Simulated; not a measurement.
# O8V2Si2, a composed functional: a self-consistent calculation at fixed positions

Program: an electronic-structure code (development build), plane waves with its own PAW datasets. The cell is a known structure type with other elements put in, at an estimated volume. It was generated, and needn't be a real material.

## Input

Lengths are in Å, energies in eV and positions fractional. Keys for the starting density, mixing and convergence are left out.

```yaml
crystal:
  lattice:
    - [2.610324, 3.878763, 0.0]
    - [2.610324, -3.878763, 0.0]
    - [0.0, 0.0, -6.271543]
  atoms:
    - { symbol: O, position: [0.2449, 0.7551, 0.9511] }
    - { symbol: O, position: [0.7551, 0.2449, 0.4511] }
    - { symbol: O, position: [0.7551, 0.2449, 0.0489] }
    - { symbol: O, position: [0.2449, 0.7551, 0.5489] }
    - { symbol: V, position: [0.0, 0.0, 0.0] }
    - { symbol: V, position: [0.0, 0.0, 0.5] }
    - { symbol: O, position: [0.7118, 0.7756, 0.75] }
    - { symbol: O, position: [0.2882, 0.2244, 0.25] }
    - { symbol: O, position: [0.7756, 0.7118, 0.25] }
    - { symbol: O, position: [0.2244, 0.2882, 0.75] }
    - { symbol: Si, position: [0.351, 0.649, 0.75] }
    - { symbol: Si, position: [0.649, 0.351, 0.25] }
kpoints:
  mp_grid: { grid: [4, 4, 3], shift: [0.5, 0.5, 0.0] }
magnetization:
  spin_polarized: false
scf:
  occupations: { method: fermi_dirac }
  lower_state_search: "off"
hamiltonian:
  pseudopotentials: { kind: paw }
  xc: { exchange: r2scan, correlation: pbesol }
basis:
  ecutwfc: 500
```

## Result

- Free energy: -11692.2099 eV per cell, -974.3508 eV per atom (its zero depends on the PAW datasets)
- Energy extrapolated to zero smearing: -11692.1037 eV per cell
- Valence electrons: 82
- k-points at the start of the run: 12
- Spin: not polarised

Electrons near each atom are the smooth valence density's integral over a sphere (radii in Å: O 0.95, V 1.40, Si 1.40). The spheres may overlap, only waves up to 11 Å⁻¹ are summed, and the values aren't ionic charges.

| Atom | Electrons |
|---|---|
| O 1 | 5.96 |
| O 2 | 5.96 |
| O 3 | 5.96 |
| O 4 | 5.96 |
| V 5 | 12.50 |
| V 6 | 12.50 |
| O 7 | 5.93 |
| O 8 | 5.93 |
| O 9 | 5.93 |
| O 10 | 5.93 |
| Si 11 | 9.09 |
| Si 12 | 9.09 |

Long-wave Fourier components of the smooth valence density, as its integral over the cell times exp(-iG·r), in electrons:

| h k l | d, Å | Re | Im |
|---|---|---|---|
| 0 1 0 | 4.331 | 17.4 | 0.00 |
| 1 0 0 | 4.331 | 17.4 | 0.00 |
| 1 -1 0 | 3.879 | 16.0 | 0.00 |
| 0 1 1 | 3.564 | -8.37 | 0.00 |
| 0 1 -1 | 3.564 | 8.37 | 0.00 |
| 1 0 1 | 3.564 | 8.37 | 0.00 |
| 1 0 -1 | 3.564 | -8.37 | 0.00 |
| 1 -1 1 | 3.299 | -9.21 | 0.00 |
| 1 -1 -1 | 3.299 | 9.21 | 0.00 |
| 0 0 2 | 3.136 | 11.1 | 0.00 |
| 1 1 0 | 2.610 | 15.7 | 0.00 |
| 0 1 2 | 2.540 | 16.0 | 0.00 |
| 0 1 -2 | 2.540 | 16.0 | 0.00 |
| 1 0 2 | 2.540 | 16.0 | 0.00 |

This state isn't known to be the ground state.
